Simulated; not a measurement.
# S4Sn4, PBE: a self-consistent calculation at fixed positions

Program: an electronic-structure code (development build), plane waves with its own PAW datasets. The cell matches entry 1527226 of the Crystallography Open Database, at 1.020 times its volume per atom.

## Input

Lengths are in Å, energies in eV and positions fractional. Keys for the starting density, mixing and convergence are left out.

```yaml
crystal:
  lattice:
    - [4.2379, 0.0, 0.0]
    - [0.0, 11.475549, 0.0]
    - [0.0, 0.0, 4.118112]
  atoms:
    - { symbol: S, position: [0.481, 0.8499, 0.25] }
    - { symbol: S, position: [0.519, 0.1501, 0.75] }
    - { symbol: S, position: [0.981, 0.6501, 0.75] }
    - { symbol: S, position: [0.019, 0.3499, 0.25] }
    - { symbol: Sn, position: [0.0765, 0.1232, 0.25] }
    - { symbol: Sn, position: [0.9235, 0.8768, 0.75] }
    - { symbol: Sn, position: [0.5765, 0.3768, 0.75] }
    - { symbol: Sn, position: [0.4235, 0.6232, 0.25] }
kpoints:
  mp_grid: { grid: [4, 2, 5], shift: [0.5, 0.0, 0.5] }
magnetization:
  spin_polarized: false
scf:
  occupations: { method: fermi_dirac }
  lower_state_search: "off"
hamiltonian:
  pseudopotentials: { kind: paw }
  xc: pbe
basis:
  ecutwfc: 420
```

## Result

- Free energy: -27708.6383 eV per cell, -3463.5798 eV per atom (its zero depends on the PAW datasets)
- Energy extrapolated to zero smearing: -27708.6380 eV per cell
- Valence electrons: 80
- k-points at the start of the run: 12
- Spin: not polarised

Electrons near each atom are the smooth valence density's integral over a sphere (radii in Å: S 1.32, Sn 1.40). The spheres may overlap, only waves up to 11 Å⁻¹ are summed, and the values aren't ionic charges.

| Atom | Electrons |
|---|---|
| S 1 | 5.26 |
| S 2 | 5.26 |
| S 3 | 5.26 |
| S 4 | 5.26 |
| Sn 5 | 12.03 |
| Sn 6 | 12.03 |
| Sn 7 | 12.03 |
| Sn 8 | 12.03 |

Long-wave Fourier components of the smooth valence density, as its integral over the cell times exp(-iG·r), in electrons:

| h k l | d, Å | Re | Im |
|---|---|---|---|
| 0 2 0 | 5.738 | -4.83 | 0.00 |
| 1 1 0 | 3.975 | 16.3 | 0.00 |
| 1 -1 0 | 3.975 | 16.3 | 0.00 |
| 1 2 0 | 3.409 | -15.0 | 0.00 |
| 1 -2 0 | 3.409 | 15.0 | 0.00 |
| 0 2 1 | 3.346 | -23.4 | 0.00 |
| 0 2 -1 | 3.346 | 23.4 | 0.00 |
| 1 0 1 | 2.953 | -15.9 | 0.00 |
| 1 0 -1 | 2.953 | 15.9 | 0.00 |
| 0 4 0 | 2.869 | -38.7 | 0.00 |
| 1 1 1 | 2.860 | -27.1 | 0.00 |
| 1 1 -1 | 2.860 | 27.1 | 0.00 |
| 1 -1 1 | 2.860 | 27.1 | 0.00 |
| 1 -1 -1 | 2.860 | -27.1 | 0.00 |

This state isn't known to be the ground state.
